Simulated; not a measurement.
# O3Sn2Cs2, PBE: a self-consistent calculation at fixed positions

Program: an electronic-structure code (development build), plane waves with its own PAW datasets. The cell is a known structure type with other elements put in, then strained and with its atoms displaced. It was generated, and needn't be a real material.

## Input

Lengths are in Å, energies in eV and positions fractional. Keys for the starting density, mixing and convergence are left out.

```yaml
crystal:
  lattice:
    - [3.034645, 5.283678, 0.042984]
    - [-3.092229, 5.316924, 0.042668]
    - [0.019456, -3.49263, 5.082854]
  atoms:
    - { symbol: O, position: [0.965879, 0.97884, 0.51993] }
    - { symbol: O, position: [0.467301, 0.972469, 0.495058] }
    - { symbol: O, position: [0.978956, 0.534716, 0.529587] }
    - { symbol: Sn, position: [0.249198, 0.269252, 0.69402] }
    - { symbol: Sn, position: [0.759977, 0.800358, 0.305624] }
    - { symbol: Cs, position: [0.964778, 0.009763, 0.968255] }
    - { symbol: Cs, position: [0.470455, 0.487165, 0.516207] }
kpoints:
  mp_grid: { grid: [4, 4, 4], shift: [0.0, 0.0, 0.0] }
magnetization:
  spin_polarized: false
scf:
  occupations: { method: fermi_dirac, width: 0.1485 }
  lower_state_search: "off"
hamiltonian:
  pseudopotentials: { kind: paw }
  xc: pbe
basis:
  ecutwfc: 420
```

## Result

- Free energy: -25091.4628 eV per cell, -3584.4947 eV per atom (its zero depends on the PAW datasets)
- Energy extrapolated to zero smearing: -25091.4613 eV per cell
- Valence electrons: 64
- k-points at the start of the run: 36
- Spin: not polarised

Electrons near each atom are the smooth valence density's integral over a sphere (radii in Å: O 0.95, Sn 1.40, Cs 1.40). The spheres may overlap, only waves up to 11 Å⁻¹ are summed, and the values aren't ionic charges.

| Atom | Electrons |
|---|---|
| O 1 | 5.86 |
| O 2 | 5.74 |
| O 3 | 5.73 |
| Sn 4 | 12.69 |
| Sn 5 | 13.10 |
| Cs 6 | 6.75 |
| Cs 7 | 6.74 |

Long-wave Fourier components of the smooth valence density, as the integral over the cell of the density times exp(-iG·r), in electrons:

| h k l | d, Å | Re | Im |
|---|---|---|---|
| 0 0 1 | 5.111 | -24.1 | 3.32 |
| 0 1 0 | 5.046 | 7.66 | 1.67 |
| 1 0 0 | 5.005 | 6.16 | 1.01 |
| 1 1 -1 | 4.984 | 10.8 | -3.56 |
| 1 1 0 | 4.393 | -15.2 | 7.51 |
| 0 1 -1 | 4.360 | -14.8 | 1.70 |
| 1 0 -1 | 4.332 | -14.6 | -0.39 |
| 0 1 1 | 3.123 | 16.3 | -5.70 |
| 1 0 1 | 3.114 | 16.9 | 2.11 |
| 1 1 -2 | 3.082 | 14.5 | -2.88 |
| 1 2 -1 | 3.075 | 16.3 | -6.21 |
| 1 -1 0 | 3.063 | 18.0 | 2.98 |
| 2 1 -1 | 3.046 | 18.3 | -6.57 |
| 1 1 1 | 2.673 | 9.71 | -1.69 |

This state isn't known to be the ground state.
